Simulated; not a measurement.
# Ti2Li4O4, r2SCAN: a self-consistent calculation at fixed positions

Program: an electronic-structure code (development build), plane waves with its own PAW datasets. The cell is a known structure type with other elements put in, at an estimated volume. It was generated, and needn't be a real material.

## Input

Lengths are in Å, energies in eV and positions fractional. Keys for the starting density, mixing and convergence are left out.

```yaml
crystal:
  lattice:
    - [3.69411232, 2.93849909, 0.0]
    - [5.54116898, 1.46924954, -4.6196158]
    - [1.84705666, 4.40774863, -4.6196158]
  atoms:
    - { symbol: Ti, position: [0.0, 0.0, 0.0] }
    - { symbol: Ti, position: [0.5, 0.5, 0.5] }
    - { symbol: Li, position: [0.03, 0.235, 0.235] }
    - { symbol: Li, position: [0.53, 0.735, 0.735] }
    - { symbol: Li, position: [0.47, 0.265, 0.265] }
    - { symbol: Li, position: [0.97, 0.765, 0.765] }
    - { symbol: O, position: [0.036, 0.107, 0.607] }
    - { symbol: O, position: [0.536, 0.607, 0.107] }
    - { symbol: O, position: [0.464, 0.393, 0.893] }
    - { symbol: O, position: [0.964, 0.893, 0.393] }
kpoints:
  mp_grid: { grid: [6, 5, 5], shift: [0.5, 0.0, 0.5] }
magnetization:
  spin_polarized: true
scf:
  occupations: { method: fermi_dirac, width: 0.0384 }
hamiltonian:
  pseudopotentials: { kind: paw }
  xc: r2scan
basis:
  ecutwfc: 500
```

## Result

- Free energy: -8114.7146 eV per cell, -811.4715 eV per atom (its zero depends on the PAW datasets)
- Energy extrapolated to zero smearing: -8114.7090 eV per cell
- Valence electrons: 60
- k-points at the start of the run: 75
- Spin: collinear
- Total spin moment of the cell: about 1.5 μB

Electrons near each atom are the smooth valence density's integral over a sphere (radii in Å: Ti 1.40, Li 1.40, O 0.95). The spheres may overlap, only waves up to 11 Å⁻¹ are summed, and the values aren't ionic charges. The spin moments are the program's own, from other spheres that don't overlap.

| Atom | Electrons | Spin moment, μB |
|---|---|---|
| Ti 1 | 11.56 | 0.46 |
| Ti 2 | 11.56 | 0.46 |
| Li 3 | 4.12 | 0.00 |
| Li 4 | 4.12 | 0.00 |
| Li 5 | 4.12 | 0.00 |
| Li 6 | 4.12 | 0.00 |
| O 7 | 5.83 | 0.00 |
| O 8 | 5.83 | 0.00 |
| O 9 | 5.83 | 0.00 |
| O 10 | 5.83 | 0.00 |

Long-wave Fourier components of the smooth valence density, as its integral over the cell times exp(-iG·r), in electrons:

| h k l | d, Å | Re | Im |
|---|---|---|---|
| 0 1 1 | 4.620 | 4.86 | 0.00 |
| 1 1 0 | 3.430 | 27.1 | 0.00 |
| 1 2 1 | 3.430 | 27.1 | 0.00 |
| 1 0 1 | 2.800 | 2.47 | 0.00 |
| 1 1 2 | 2.800 | 2.47 | 0.00 |
| 1 0 -1 | 2.365 | -0.18 | 0.00 |
| 1 3 2 | 2.365 | -0.18 | 0.00 |
| 0 2 2 | 2.310 | 4.51 | 0.00 |
| 0 1 -1 | 2.300 | 3.32 | 0.00 |
| 2 2 2 | 2.300 | 3.32 | 0.00 |
| 1 -1 0 | 2.126 | 24.4 | 0.00 |
| 1 2 3 | 2.126 | 24.4 | 0.00 |
| 0 0 2 | 2.059 | 6.85 | 0.00 |
| 0 2 0 | 2.059 | 6.85 | 0.00 |

This state isn't known to be the ground state.
